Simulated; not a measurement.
# Ga2CaAl2, r2SCAN: a self-consistent calculation at fixed positions

Program: an electronic-structure code (development build), plane waves with its own PAW datasets. The cell is strained, with displaced atoms. It was generated, and needn't be a real material.

## Input

Lengths are in Å, energies in eV and positions fractional. Keys for the starting density, mixing and convergence are left out.

```yaml
crystal:
  lattice:
    - [-0.004891, 4.303381, -0.001262]
    - [4.305476, -0.004891, 0.004695]
    - [2.144248, 2.150869, -5.537654]
  atoms:
    - { symbol: Ga, position: [0.382541, 0.402577, 0.249266] }
    - { symbol: Ga, position: [0.568204, 0.600453, 0.828643] }
    - { symbol: Ca, position: [0.958368, 0.970658, 0.033423] }
    - { symbol: Al, position: [0.865139, 0.242475, 0.470449] }
    - { symbol: Al, position: [0.295298, 0.755183, 0.526888] }
kpoints:
  mp_grid: { grid: [5, 5, 3], shift: [0.0, 0.0, 0.0] }
magnetization:
  spin_polarized: false
scf:
  occupations: { method: fermi_dirac, width: 0.0225 }
  lower_state_search: "off"
hamiltonian:
  pseudopotentials: { kind: paw }
  xc: r2scan
basis:
  ecutwfc: 500
```

## Result

- Free energy: -10483.7466 eV per cell, -2096.7493 eV per atom (its zero depends on the PAW datasets)
- Energy extrapolated to zero smearing: -10483.7449 eV per cell
- Valence electrons: 42
- k-points at the start of the run: 38
- Spin: not polarised

Electrons near each atom are the smooth valence density's integral over a sphere (radii in Å: Ga 1.40, Ca 1.40, Al 1.40). The spheres may overlap, only waves up to 11 Å⁻¹ are summed, and the values aren't ionic charges.

| Atom | Electrons |
|---|---|
| Ga 1 | 12.50 |
| Ga 2 | 12.18 |
| Ca 3 | 8.40 |
| Al 4 | 2.18 |
| Al 5 | 2.05 |

Long-wave Fourier components of the smooth valence density, as the integral over the cell of the density times exp(-iG·r), in electrons:

| h k l | d, Å | Re | Im |
|---|---|---|---|
| 0 0 1 | 5.539 | 9.66 | -3.08 |
| 0 1 0 | 4.016 | -10.2 | 1.43 |
| 1 0 1 | 4.012 | -8.65 | 1.80 |
| 1 0 0 | 4.011 | -10.2 | -1.16 |
| 0 1 1 | 4.010 | -9.16 | 3.87 |
| 1 -1 0 | 3.047 | 22.9 | 4.00 |
| 1 1 1 | 3.040 | 22.7 | 0.07 |
| 0 1 -1 | 2.806 | 11.2 | 3.48 |
| 1 0 2 | 2.803 | 12.9 | -3.43 |
| 1 0 -1 | 2.802 | 9.76 | 4.83 |
| 0 1 2 | 2.800 | 12.1 | -4.85 |
| 0 0 2 | 2.770 | -8.31 | 5.13 |
| 1 -1 1 | 2.672 | 8.90 | -1.23 |
| 1 -1 -1 | 2.668 | 9.50 | 3.13 |

This state isn't known to be the ground state.
